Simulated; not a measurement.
# Ag2InLa, PBEsol with spin-orbit coupling: a self-consistent calculation at fixed positions

Program: an electronic-structure code (development build), plane waves with its own PAW datasets. The cell matches entry 1509645 of the Crystallography Open Database, at 1.023 times its volume per atom.

## Input

Lengths are in Å, energies in eV and positions fractional. Keys for the starting density, mixing and convergence are left out.

```yaml
crystal:
  lattice:
    - [0.0, 3.604748, 3.604748]
    - [3.604748, 0.0, 3.604748]
    - [3.604748, 3.604748, 0.0]
  atoms:
    - { symbol: Ag, position: [0.25, 0.25, 0.25] }
    - { symbol: Ag, position: [0.75, 0.75, 0.75] }
    - { symbol: In, position: [0.0, 0.0, 0.0] }
    - { symbol: La, position: [0.5, 0.5, 0.5] }
kpoints:
  mp_grid: { grid: [4, 4, 4], shift: [0.0, 0.0, 0.0] }
magnetization:
  noncollinear: true
  spin_orbit: true
scf:
  occupations: { method: methfessel_paxton, width: 0.0141 }
hamiltonian:
  pseudopotentials: { kind: paw_fr }
  xc: pbesol
basis:
  ecutwfc: 420
```

## Result

- Free energy: -26744.2365 eV per cell, -6686.0591 eV per atom (its zero depends on the PAW datasets)
- Energy extrapolated to zero smearing: -26744.2364 eV per cell
- Valence electrons: 62
- k-points at the start of the run: 8
- Spin: spinor wavefunctions, with every site's spin moment under 0.01 μB

Electrons near each atom are the smooth valence density's integral over a sphere (radii in Å: Ag 1.40, In 1.40, La 1.40). The spheres may overlap, only waves up to 11 Å⁻¹ are summed, and the values aren't ionic charges.

| Atom | Electrons |
|---|---|
| Ag 1 | 18.06 |
| Ag 2 | 18.06 |
| In 3 | 11.41 |
| La 4 | 8.22 |

Long-wave Fourier components of the smooth valence density, as its integral over the cell times exp(-iG·r), in electrons:

| h k l | d, Å | Re | Im |
|---|---|---|---|
| 0 1 0 | 4.162 | 3.36 | 0.00 |
| 1 0 0 | 4.162 | 3.36 | 0.00 |
| 1 1 1 | 4.162 | 3.36 | 0.00 |
| 0 0 1 | 4.162 | 3.36 | 0.00 |
| 0 1 1 | 3.605 | -14.4 | 0.00 |
| 1 0 1 | 3.605 | -14.4 | 0.00 |
| 1 1 0 | 3.605 | -14.4 | 0.00 |
| 1 2 1 | 2.549 | 31.2 | 0.00 |
| 2 1 1 | 2.549 | 31.2 | 0.00 |
| 0 1 -1 | 2.549 | 31.2 | 0.00 |
| 1 0 -1 | 2.549 | 31.2 | 0.00 |
| 1 1 2 | 2.549 | 31.2 | 0.00 |
| 1 -1 0 | 2.549 | 31.2 | 0.00 |
| 0 2 1 | 2.174 | 3.38 | 0.00 |

This state isn't known to be the ground state.
